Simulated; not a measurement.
# Sm4Se4, PBE: a self-consistent calculation at fixed positions

Program: an electronic-structure code (development build), plane waves with its own PAW datasets. The cell is strained, with displaced atoms. It was generated, and needn't be a real material.

## Input

Lengths are in Å, energies in eV and positions fractional. Keys for the starting density, mixing and convergence are left out.

```yaml
crystal:
  lattice:
    - [-2.933546, 3.284438, 6.082241]
    - [3.111467, -3.086912, 6.072439]
    - [3.170104, 3.333272, 0.093862]
  atoms:
    - { symbol: Sm, position: [0.987712, 0.000808, 0.00472] }
    - { symbol: Sm, position: [0.989584, 0.516214, 0.506943] }
    - { symbol: Sm, position: [0.492616, 0.992234, 0.507333] }
    - { symbol: Sm, position: [0.486829, 0.500448, 0.996933] }
    - { symbol: Se, position: [0.2479, 0.263497, 0.009919] }
    - { symbol: Se, position: [0.272816, 0.751448, 0.511923] }
    - { symbol: Se, position: [0.757362, 0.225067, 0.502933] }
    - { symbol: Se, position: [0.732512, 0.749499, 0.991364] }
kpoints:
  mp_grid: { grid: [3, 3, 4], shift: [0.0, 0.0, 0.5] }
magnetization:
  spin_polarized: false
scf:
  occupations: { method: fermi_dirac }
  lower_state_search: "off"
hamiltonian:
  pseudopotentials: { kind: paw }
  xc: pbe
basis:
  ecutwfc: 420
```

## Result

- Free energy: -54851.1123 eV per cell, -6856.3890 eV per atom (its zero depends on the PAW datasets)
- Energy extrapolated to zero smearing: -54849.3943 eV per cell
- Valence electrons: 128
- k-points at the start of the run: 18
- Spin: not polarised

Electrons near each atom are the smooth valence density's integral over a sphere (radii in Å: Sm 1.40, Se 1.40). The spheres may overlap, only waves up to 11 Å⁻¹ are summed, and the values aren't ionic charges.

| Atom | Electrons |
|---|---|
| Sm 1 | 13.64 |
| Sm 2 | 13.63 |
| Sm 3 | 13.68 |
| Sm 4 | 13.67 |
| Se 5 | 15.04 |
| Se 6 | 15.08 |
| Se 7 | 15.04 |
| Se 8 | 15.06 |

Long-wave Fourier components of the smooth valence density, as the integral over the cell of the density times exp(-iG·r), in electrons:

| h k l | d, Å | Re | Im |
|---|---|---|---|
| 1 0 0 | 7.113 | -2.90 | 0.24 |
| 0 1 0 | 7.109 | 1.21 | 2.30 |
| 1 1 0 | 6.073 | -0.14 | 0.05 |
| 0 0 1 | 4.591 | 0.01 | 2.10 |
| 1 -1 0 | 4.386 | 0.33 | 7.24 |
| 1 0 1 | 3.979 | -0.72 | -1.28 |
| 0 1 -1 | 3.887 | -1.00 | -1.32 |
| 0 1 1 | 3.827 | -5.51 | -2.08 |
| 1 0 -1 | 3.746 | 0.74 | 0.26 |
| 1 1 1 | 3.739 | -7.38 | 2.42 |
| 2 1 0 | 3.677 | -1.01 | 1.83 |
| 1 2 0 | 3.675 | 8.60 | -2.81 |
| 1 1 -1 | 3.590 | -8.10 | 1.94 |
| 2 0 0 | 3.557 | -7.65 | 7.07 |

This state isn't known to be the ground state. Spin polarisation was switched off, and a magnetic state may lie much lower.
